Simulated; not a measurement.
# ErS2Tl, a composed functional: a self-consistent calculation at fixed positions

Program: an electronic-structure code (development build), plane waves with its own PAW datasets. The cell matches entry 1527313 of the Crystallography Open Database, at 1.007 times its volume per atom.

## Input

Lengths are in Å, energies in eV and positions fractional. Keys for the starting density, mixing and convergence are left out.

```yaml
crystal:
  lattice:
    - [1.985389, 3.438788, 0.0]
    - [-1.985389, 3.438788, 0.0]
    - [0.0, -2.292525, 7.498464]
  atoms:
    - { symbol: Er, position: [0.0, 0.0, 0.0] }
    - { symbol: S, position: [0.27, 0.27, 0.81] }
    - { symbol: S, position: [0.73, 0.73, 0.19] }
    - { symbol: Tl, position: [0.5, 0.5, 0.5] }
kpoints:
  mp_grid: { grid: [5, 5, 3], shift: [0.5, 0.5, 0.5] }
magnetization:
  spin_polarized: false
scf:
  occupations: { method: fermi_dirac, width: 0.0456 }
  lower_state_search: "off"
hamiltonian:
  pseudopotentials: { kind: paw }
  xc: { exchange: { slater: 0.68, b88: 0.32 }, correlation: vwn5 }
basis:
  ecutwfc: 420
```

## Result

- Free energy: -25035.3365 eV per cell, -6258.8341 eV per atom (its zero depends on the PAW datasets)
- Energy extrapolated to zero smearing: -25035.2523 eV per cell
- Valence electrons: 47
- k-points at the start of the run: 24
- Spin: not polarised

Electrons near each atom are the smooth valence density's integral over a sphere (radii in Å: Er 1.40, S 1.32, Tl 1.40). The spheres may overlap, only waves up to 11 Å⁻¹ are summed, and the values aren't ionic charges.

| Atom | Electrons |
|---|---|
| Er 1 | 20.06 |
| S 2 | 5.33 |
| S 3 | 5.33 |
| Tl 4 | 11.15 |

Long-wave Fourier components of the smooth valence density, as its integral over the cell times exp(-iG·r), in electrons:

| h k l | d, Å | Re | Im |
|---|---|---|---|
| 0 0 1 | 7.498 | 12.6 | 0.00 |
| 0 0 2 | 3.749 | 19.5 | 0.00 |
| 0 1 0 | 3.399 | 6.99 | 0.00 |
| 1 0 0 | 3.399 | 6.99 | 0.00 |
| 1 1 -1 | 3.399 | 6.99 | 0.00 |
| 0 1 -1 | 3.288 | 17.0 | 0.00 |
| 1 0 -1 | 3.288 | 17.0 | 0.00 |
| 1 1 0 | 3.288 | 17.0 | 0.00 |
| 1 1 -2 | 2.934 | 25.6 | 0.00 |
| 0 1 1 | 2.934 | 25.6 | 0.00 |
| 1 0 1 | 2.934 | 25.6 | 0.00 |
| 0 1 -2 | 2.732 | 4.78 | 0.00 |
| 1 0 -2 | 2.732 | 4.78 | 0.00 |
| 1 1 1 | 2.732 | 4.78 | 0.00 |

This state isn't known to be the ground state.
